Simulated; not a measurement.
# Li2GeTeAg6, r2SCAN: a self-consistent calculation at fixed positions

Program: an electronic-structure code (development build), plane waves with its own PAW datasets. The cell is a known structure type with other elements put in, at an estimated volume. It was generated, and needn't be a real material.

## Input

Lengths are in Å, energies in eV and positions fractional. Keys for the starting density, mixing and convergence are left out.

```yaml
crystal:
  lattice:
    - [2.892511, 5.009973, 0.0]
    - [-2.892511, 5.009973, 0.0]
    - [0.0, -3.339982, 5.532976]
  atoms:
    - { symbol: Li, position: [0.30167, 0.30167, 0.90501] }
    - { symbol: Li, position: [0.03233, 0.03233, 0.09699] }
    - { symbol: Ge, position: [0.50701, 0.50701, 0.52103] }
    - { symbol: Te, position: [0.82695, 0.82695, 0.48085] }
    - { symbol: Ag, position: [0.873, 0.617, 0.725] }
    - { symbol: Ag, position: [0.235, 0.873, 0.725] }
    - { symbol: Ag, position: [0.617, 0.235, 0.725] }
    - { symbol: Ag, position: [0.103, 0.455, 0.275] }
    - { symbol: Ag, position: [0.717, 0.103, 0.275] }
    - { symbol: Ag, position: [0.455, 0.717, 0.275] }
kpoints:
  mp_grid: { grid: [4, 4, 3], shift: [0.0, 0.0, 0.0] }
magnetization:
  spin_polarized: false
scf:
  occupations: { method: fermi_dirac }
  lower_state_search: "off"
hamiltonian:
  pseudopotentials: { kind: paw }
  xc: r2scan
basis:
  ecutwfc: 500
```

## Result

- Free energy: -57313.9427 eV per cell, -5731.3943 eV per atom (its zero depends on the PAW datasets)
- Energy extrapolated to zero smearing: -57313.8941 eV per cell
- Valence electrons: 150
- k-points at the start of the run: 26
- Spin: not polarised

Electrons near each atom are the smooth valence density's integral over a sphere (radii in Å: Li 1.40, Ge 1.40, Te 1.40, Ag 1.40). The spheres may overlap, only waves up to 11 Å⁻¹ are summed, and the values aren't ionic charges.

| Atom | Electrons |
|---|---|
| Li 1 | 3.17 |
| Li 2 | 3.21 |
| Ge 3 | 14.72 |
| Te 4 | 15.90 |
| Ag 5 | 18.66 |
| Ag 6 | 18.67 |
| Ag 7 | 18.67 |
| Ag 8 | 18.66 |
| Ag 9 | 18.66 |
| Ag 10 | 18.65 |

Long-wave Fourier components of the smooth valence density, as its integral over the cell times exp(-iG·r), in electrons:

| h k l | d, Å | Re | Im |
|---|---|---|---|
| 0 0 1 | 5.533 | -36.9 | -0.01 |
| 1 0 0 | 4.796 | -9.52 | 16.7 |
| 1 1 -1 | 4.796 | -9.52 | -16.7 |
| 0 1 0 | 4.796 | -9.51 | 16.7 |
| 1 0 -1 | 4.289 | 10.1 | -16.8 |
| 1 1 0 | 4.289 | 10.1 | 16.8 |
| 0 1 -1 | 4.289 | 10.1 | -16.8 |
| 1 0 1 | 3.196 | 5.04 | -9.83 |
| 1 1 -2 | 3.196 | 5.03 | 9.83 |
| 0 1 1 | 3.196 | 5.04 | -9.83 |
| 1 -1 0 | 2.893 | -12.8 | 0.23 |
| 2 1 -1 | 2.893 | -12.8 | -0.23 |
| 1 2 -1 | 2.893 | -12.8 | 0.23 |
| 0 1 -2 | 2.767 | -1.57 | 1.95 |

This state isn't known to be the ground state.
